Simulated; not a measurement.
# Se4Bi4Cl4, r2SCAN: a self-consistent calculation at fixed positions

Program: an electronic-structure code (development build), plane waves with its own PAW datasets. The cell is a known structure type with other elements put in, at an estimated volume. It was generated, and needn't be a real material.

## Input

Lengths are in Å, energies in eV and positions fractional. Keys for the starting density, mixing and convergence are left out.

```yaml
crystal:
  lattice:
    - [8.014047, 0.0, 0.0]
    - [0.0, 4.131202, 0.0]
    - [0.0, 0.0, 10.331366]
  atoms:
    - { symbol: Se, position: [0.8214, 0.25, 0.9514] }
    - { symbol: Se, position: [0.6786, 0.75, 0.4514] }
    - { symbol: Se, position: [0.3214, 0.25, 0.5486] }
    - { symbol: Se, position: [0.1786, 0.75, 0.0486] }
    - { symbol: Bi, position: [0.13966, 0.25, 0.8677] }
    - { symbol: Bi, position: [0.36034, 0.75, 0.3677] }
    - { symbol: Bi, position: [0.63966, 0.25, 0.6323] }
    - { symbol: Bi, position: [0.86034, 0.75, 0.1323] }
    - { symbol: Cl, position: [0.5194, 0.25, 0.1927] }
    - { symbol: Cl, position: [0.9806, 0.75, 0.6927] }
    - { symbol: Cl, position: [0.0194, 0.25, 0.3073] }
    - { symbol: Cl, position: [0.4806, 0.75, 0.8073] }
kpoints:
  mp_grid: { grid: [3, 4, 2], shift: [0.5, 0.5, 0.5] }
magnetization:
  spin_polarized: false
scf:
  occupations: { method: fermi_dirac }
  lower_state_search: "off"
hamiltonian:
  pseudopotentials: { kind: paw }
  xc: r2scan
basis:
  ecutwfc: 500
```

## Result

- Free energy: -75899.8127 eV per cell, -6324.9844 eV per atom (its zero depends on the PAW datasets)
- Energy extrapolated to zero smearing: -75899.8127 eV per cell
- Valence electrons: 152
- k-points at the start of the run: 4
- Spin: not polarised

Electrons near each atom are the smooth valence density's integral over a sphere (radii in Å: Se 1.40, Bi 1.40, Cl 1.28). The spheres may overlap, only waves up to 11 Å⁻¹ are summed, and the values aren't ionic charges.

| Atom | Electrons |
|---|---|
| Se 1 | 15.03 |
| Se 2 | 15.03 |
| Se 3 | 15.03 |
| Se 4 | 15.03 |
| Bi 5 | 12.62 |
| Bi 6 | 12.62 |
| Bi 7 | 12.62 |
| Bi 8 | 12.62 |
| Cl 9 | 6.17 |
| Cl 10 | 6.17 |
| Cl 11 | 6.17 |
| Cl 12 | 6.17 |

Long-wave Fourier components of the smooth valence density, as its integral over the cell times exp(-iG·r), in electrons:

| h k l | d, Å | Re | Im |
|---|---|---|---|
| 1 0 1 | 6.332 | 37.0 | 0.00 |
| 1 0 -1 | 6.332 | 37.0 | 0.00 |
| 0 0 2 | 5.166 | 24.3 | 0.00 |
| 1 0 2 | 4.342 | 6.64 | 0.00 |
| 1 0 -2 | 4.342 | -6.64 | 0.00 |
| 2 0 0 | 4.007 | -20.1 | 0.00 |
| 0 1 1 | 3.836 | 26.1 | 0.00 |
| 0 1 -1 | 3.836 | -26.1 | 0.00 |
| 2 0 1 | 3.736 | 12.0 | 0.00 |
| 2 0 -1 | 3.736 | -12.0 | 0.00 |
| 1 1 1 | 3.460 | 22.9 | 0.00 |
| 1 1 -1 | 3.460 | 22.9 | 0.00 |
| 1 -1 1 | 3.460 | -22.9 | 0.00 |
| 1 -1 -1 | 3.460 | -22.9 | 0.00 |

This state isn't known to be the ground state.
